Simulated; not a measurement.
# Li2C8Se2Ni2, r2SCAN: a self-consistent calculation at fixed positions

Program: an electronic-structure code (development build), plane waves with its own PAW datasets. The cell is a known structure type with other elements put in, then strained and with its atoms displaced. It was generated, and needn't be a real material.

## Input

Lengths are in Å, energies in eV and positions fractional. Keys for the starting density, mixing and convergence are left out.

```yaml
crystal:
  lattice:
    - [2.770775, 4.189561, -0.026886]
    - [2.737554, -4.16766, 0.016516]
    - [0.011852, 0.032705, -6.234405]
  atoms:
    - { symbol: Li, position: [0.674196, 0.327261, 0.74541] }
    - { symbol: Li, position: [0.3262, 0.690069, 0.258978] }
    - { symbol: C, position: [0.255047, 0.767117, 0.96288] }
    - { symbol: C, position: [0.787699, 0.257304, 0.447381] }
    - { symbol: C, position: [0.758122, 0.273277, 0.035422] }
    - { symbol: C, position: [0.255395, 0.763565, 0.549807] }
    - { symbol: Se, position: [0.352072, 0.641167, 0.751204] }
    - { symbol: Se, position: [0.641633, 0.346658, 0.247187] }
    - { symbol: C, position: [0.691421, 0.761242, 0.743148] }
    - { symbol: C, position: [0.2992, 0.255407, 0.242736] }
    - { symbol: C, position: [0.770099, 0.708932, 0.254699] }
    - { symbol: C, position: [0.249423, 0.312295, 0.726116] }
    - { symbol: Ni, position: [0.986196, 0.993807, 0.001762] }
    - { symbol: Ni, position: [0.008228, 0.018587, 0.492397] }
kpoints:
  mp_grid: { grid: [4, 4, 3], shift: [0.0, 0.5, 0.0] }
magnetization:
  spin_polarized: false
scf:
  occupations: { method: gaussian, width: 0.1957 }
  lower_state_search: "off"
hamiltonian:
  pseudopotentials: { kind: paw }
  xc: r2scan
basis:
  ecutwfc: 500
```

## Result

- Free energy: -25030.0456 eV per cell, -1787.8604 eV per atom (its zero depends on the PAW datasets)
- Energy extrapolated to zero smearing: -25029.9752 eV per cell
- Valence electrons: 106
- k-points at the start of the run: 24
- Spin: not polarised

Electrons near each atom are the smooth valence density's integral over a sphere (radii in Å: Li 1.40, C 1.06, Se 1.40, Ni 1.38). The spheres may overlap, only waves up to 11 Å⁻¹ are summed, and the values aren't ionic charges.

| Atom | Electrons |
|---|---|
| Li 1 | 3.65 |
| Li 2 | 3.65 |
| C 3 | 4.01 |
| C 4 | 4.07 |
| C 5 | 4.23 |
| C 6 | 4.14 |
| Se 7 | 18.55 |
| Se 8 | 18.19 |
| C 9 | 4.12 |
| C 10 | 4.08 |
| C 11 | 3.92 |
| C 12 | 4.31 |
| Ni 13 | 17.69 |
| Ni 14 | 17.96 |

Long-wave Fourier components of the smooth valence density, as its integral over the cell times exp(-iG·r), in electrons:

| h k l | d, Å | Re | Im |
|---|---|---|---|
| 0 0 1 | 6.234 | -0.27 | -1.00 |
| 1 0 0 | 4.616 | 12.1 | 0.03 |
| 0 1 0 | 4.582 | 11.6 | -1.63 |
| 1 -1 0 | 4.178 | 20.5 | 2.12 |
| 1 0 1 | 3.725 | 17.8 | 1.12 |
| 0 1 -1 | 3.697 | 18.7 | 3.76 |
| 1 0 -1 | 3.694 | -19.0 | 3.71 |
| 0 1 1 | 3.688 | -18.7 | 0.53 |
| 1 -1 1 | 3.488 | -23.4 | -1.84 |
| 1 -1 -1 | 3.454 | 22.2 | -1.01 |
| 0 0 2 | 3.117 | 0.43 | -0.06 |
| 1 1 0 | 2.754 | 49.9 | -0.50 |
| 1 0 2 | 2.594 | 39.3 | 2.09 |
| 0 1 -2 | 2.580 | 39.6 | -1.95 |

This state isn't known to be the ground state.
